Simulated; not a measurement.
# Ir10Th2, r2SCAN: a self-consistent calculation at fixed positions

Program: an electronic-structure code (development build), plane waves with its own PAW datasets. The cell is strained, with displaced atoms. It was generated, and needn't be a real material.

## Input

Lengths are in Å, energies in eV and positions fractional. Keys for the starting density, mixing and convergence are left out.

```yaml
crystal:
  lattice:
    - [5.353273, -0.019441, 0.088454]
    - [-2.62267, 4.720618, 4.337381]
    - [2.764276, -4.691239, 4.394049]
  atoms:
    - { symbol: Ir, position: [0.554992, 0.251176, 0.242627] }
    - { symbol: Ir, position: [0.478192, 0.764496, 0.750116] }
    - { symbol: Ir, position: [0.508189, 0.506929, 0.974858] }
    - { symbol: Ir, position: [0.480348, 0.034574, 0.518871] }
    - { symbol: Ir, position: [0.993531, 0.492858, 0.975632] }
    - { symbol: Ir, position: [0.008556, 0.003078, 0.487148] }
    - { symbol: Ir, position: [0.34751, 0.840881, 0.1834] }
    - { symbol: Ir, position: [0.310035, 0.32232, 0.708199] }
    - { symbol: Ir, position: [0.649282, 0.672042, 0.36094] }
    - { symbol: Ir, position: [0.677533, 0.172537, 0.828293] }
    - { symbol: Th, position: [0.98169, 0.010311, 0.985349] }
    - { symbol: Th, position: [0.003338, 0.481264, 0.497971] }
kpoints:
  mp_grid: { grid: [4, 3, 3], shift: [0.0, 0.0, 0.5] }
magnetization:
  spin_polarized: false
scf:
  occupations: { method: fermi_dirac }
  lower_state_search: "off"
hamiltonian:
  pseudopotentials: { kind: paw }
  xc: r2scan
basis:
  ecutwfc: 500
```

## Result

- Free energy: -145979.6253 eV per cell, -12164.9688 eV per atom (its zero depends on the PAW datasets)
- Energy extrapolated to zero smearing: -145979.4322 eV per cell
- Valence electrons: 194
- k-points at the start of the run: 19
- Spin: not polarised

Electrons near each atom are the smooth valence density's integral over a sphere (radii in Å: Ir 1.40, Th 1.40). The spheres may overlap, only waves up to 11 Å⁻¹ are summed, and the values aren't ionic charges.

| Atom | Electrons |
|---|---|
| Ir 1 | 16.13 |
| Ir 2 | 16.11 |
| Ir 3 | 16.16 |
| Ir 4 | 16.34 |
| Ir 5 | 16.27 |
| Ir 6 | 16.15 |
| Ir 7 | 16.10 |
| Ir 8 | 16.52 |
| Ir 9 | 16.02 |
| Ir 10 | 16.29 |
| Th 11 | 8.57 |
| Th 12 | 8.47 |

Long-wave Fourier components of the smooth valence density, as its integral over the cell times exp(-iG·r), in electrons:

| h k l | d, Å | Re | Im |
|---|---|---|---|
| 0 1 0 | 6.416 | 2.48 | -6.12 |
| 0 0 1 | 6.371 | 0.14 | 8.42 |
| 0 1 -1 | 4.696 | -42.4 | 0.93 |
| 1 -1 1 | 4.664 | -35.6 | 6.34 |
| 1 0 0 | 4.635 | -38.2 | 1.72 |
| 1 0 1 | 4.630 | 5.61 | 2.67 |
| 1 -1 0 | 4.497 | -6.83 | 1.60 |
| 0 1 1 | 4.364 | -12.0 | -6.04 |
| 1 -1 2 | 3.301 | 5.84 | 5.25 |
| 1 1 0 | 3.292 | 2.85 | -5.70 |
| 1 -2 1 | 3.264 | -8.38 | 6.69 |
| 1 0 -1 | 3.232 | -5.01 | 1.42 |
| 1 1 1 | 3.229 | 7.24 | -3.10 |
| 1 0 2 | 3.227 | 12.4 | 7.35 |

This state isn't known to be the ground state.
